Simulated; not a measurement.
# OsF6KCl4Be2, PBE: a self-consistent calculation at fixed positions

Program: an electronic-structure code (development build), plane waves with its own PAW datasets. The cell is a stack of two films. It was generated, and needn't be a real material.

## Input

Lengths are in Å, energies in eV and positions fractional. Keys for the starting density, mixing and convergence are left out.

```yaml
crystal:
  lattice:
    - [4.908657, -0.121729, 0.109618]
    - [-0.421628, 5.374487, -0.099054]
    - [0.21781, -0.183185, 10.4749]
  atoms:
    - { symbol: Os, position: [0.729423, 0.073678, 0.432063] }
    - { symbol: F, position: [0.872455, 0.860968, 0.32884] }
    - { symbol: F, position: [0.534255, 0.238114, 0.299644] }
    - { symbol: F, position: [0.567073, 0.982694, 0.018219] }
    - { symbol: F, position: [0.72273, 0.48486, 0.070048] }
    - { symbol: F, position: [0.019903, 0.108187, 0.099992] }
    - { symbol: F, position: [0.996949, 0.28705, 0.376323] }
    - { symbol: K, position: [0.292102, 0.64704, 0.19534] }
    - { symbol: Cl, position: [0.764022, 0.747558, 0.844578] }
    - { symbol: Cl, position: [0.767715, 0.348905, 0.605472] }
    - { symbol: Cl, position: [0.252808, 0.76807, 0.618136] }
    - { symbol: Cl, position: [0.274703, 0.340558, 0.847465] }
    - { symbol: Be, position: [0.012125, 0.52221, 0.746329] }
    - { symbol: Be, position: [0.527869, 0.565942, 0.72173] }
kpoints:
  mp_grid: { grid: [4, 4, 2], shift: [0.5, 0.0, 0.5] }
magnetization:
  spin_polarized: false
scf:
  occupations: { method: fermi_dirac }
  lower_state_search: "off"
hamiltonian:
  pseudopotentials: { kind: paw }
  xc: pbe
basis:
  ecutwfc: 420
```

## Result

- Free energy: -22271.1347 eV per cell, -1590.7953 eV per atom (its zero depends on the PAW datasets)
- Energy extrapolated to zero smearing: -22270.8503 eV per cell
- Valence electrons: 99
- k-points at the start of the run: 16
- Spin: not polarised

Electrons near each atom are the smooth valence density's integral over a sphere (radii in Å: Os 1.40, F 0.96, K 1.40, Cl 1.28, Be 1.31). The spheres may overlap, only waves up to 11 Å⁻¹ are summed, and the values aren't ionic charges.

| Atom | Electrons |
|---|---|
| Os 1 | 15.73 |
| F 2 | 6.81 |
| F 3 | 6.60 |
| F 4 | 6.45 |
| F 5 | 6.48 |
| F 6 | 6.43 |
| F 7 | 6.81 |
| K 8 | 7.79 |
| Cl 9 | 6.28 |
| Cl 10 | 6.44 |
| Cl 11 | 6.24 |
| Cl 12 | 6.22 |
| Be 13 | 2.37 |
| Be 14 | 2.48 |

Long-wave Fourier components of the smooth valence density, as its integral over the cell times exp(-iG·r), in electrons:

| h k l | d, Å | Re | Im |
|---|---|---|---|
| 0 0 1 | 10.463 | -5.03 | -16.6 |
| 0 1 0 | 5.360 | 7.33 | -9.51 |
| 0 0 2 | 5.231 | 2.23 | 6.84 |
| 1 0 0 | 4.881 | 0.71 | 20.0 |
| 0 1 -1 | 4.836 | 0.87 | 18.2 |
| 0 1 1 | 4.708 | -15.3 | -2.91 |
| 1 0 1 | 4.493 | 0.98 | -10.9 |
| 1 0 -1 | 4.357 | -12.7 | -5.31 |
| 0 1 -2 | 3.808 | 2.97 | -17.3 |
| 1 -1 0 | 3.807 | -6.50 | 12.3 |
| 0 1 2 | 3.683 | 20.2 | 3.36 |
| 1 0 2 | 3.642 | -12.6 | 16.1 |
| 1 -1 1 | 3.642 | 19.3 | -3.39 |
| 1 -1 -1 | 3.516 | 6.63 | -7.81 |

This state isn't known to be the ground state.
